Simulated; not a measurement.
# Rh, r2SCAN: a self-consistent calculation at fixed positions

Program: an electronic-structure code (development build), plane waves with its own PAW datasets. The system is an isolated atom, molecule or cluster in a periodic box.

## Input

Lengths are in Å, energies in eV and positions fractional. Keys for the starting density, mixing and convergence are left out.

```yaml
crystal:
  lattice:
    - [9.584823, 0.0, 0.0]
    - [0.0, 9.584823, 0.0]
    - [0.0, 0.0, 9.584823]
  atoms:
    - { symbol: Rh, position: [0.5, 0.5, 0.5], spin: 3.0 }
kpoints:
  mp_grid: { grid: [1, 1, 1], shift: [0.0, 0.0, 0.0] }
magnetization:
  spin_polarized: true
scf:
  occupations: { method: fermi_dirac }
hamiltonian:
  pseudopotentials: { kind: paw }
  xc: r2scan
basis:
  ecutwfc: 500
```

## Result

- Free energy: -6409.8376 eV per cell, -6409.8376 eV per atom (its zero depends on the PAW datasets)
- Energy extrapolated to zero smearing: -6409.8369 eV per cell
- Valence electrons: 17
- k-points at the start of the run: 1 (the crystal's symmetry wasn't imposed)
- Spin: collinear
- Total spin moment of the cell: about 3.0 μB

Electrons near each atom are the smooth valence density's integral over a sphere (radii in Å: Rh 1.40). The spheres may overlap, only waves up to 11 Å⁻¹ are summed, and the values aren't ionic charges. The spin moments are the program's own, from other spheres that don't overlap.

| Atom | Electrons | Spin moment, μB |
|---|---|---|
| Rh 1 | 15.59 | 3.00 |

Long-wave Fourier components of the smooth valence density, as its integral over the cell times exp(-iG·r), in electrons:

| h k l | d, Å | Re | Im |
|---|---|---|---|
| 0 0 1 | 9.585 | -16.1 | 0.00 |
| 0 1 0 | 9.585 | -16.1 | 0.00 |
| 1 0 0 | 9.585 | -16.1 | 0.00 |
| 0 1 1 | 6.777 | 15.3 | 0.00 |
| 0 1 -1 | 6.777 | 15.3 | 0.00 |
| 1 0 1 | 6.777 | 15.3 | 0.00 |
| 1 0 -1 | 6.777 | 15.3 | 0.00 |
| 1 1 0 | 6.777 | 15.3 | 0.00 |
| 1 -1 0 | 6.777 | 15.3 | 0.00 |
| 1 1 1 | 5.534 | -14.6 | 0.00 |
| 1 1 -1 | 5.534 | -14.6 | 0.00 |
| 1 -1 1 | 5.534 | -14.6 | 0.00 |
| 1 -1 -1 | 5.534 | -14.6 | 0.00 |
| 0 0 2 | 4.792 | 13.9 | 0.00 |

This state isn't known to be the ground state.
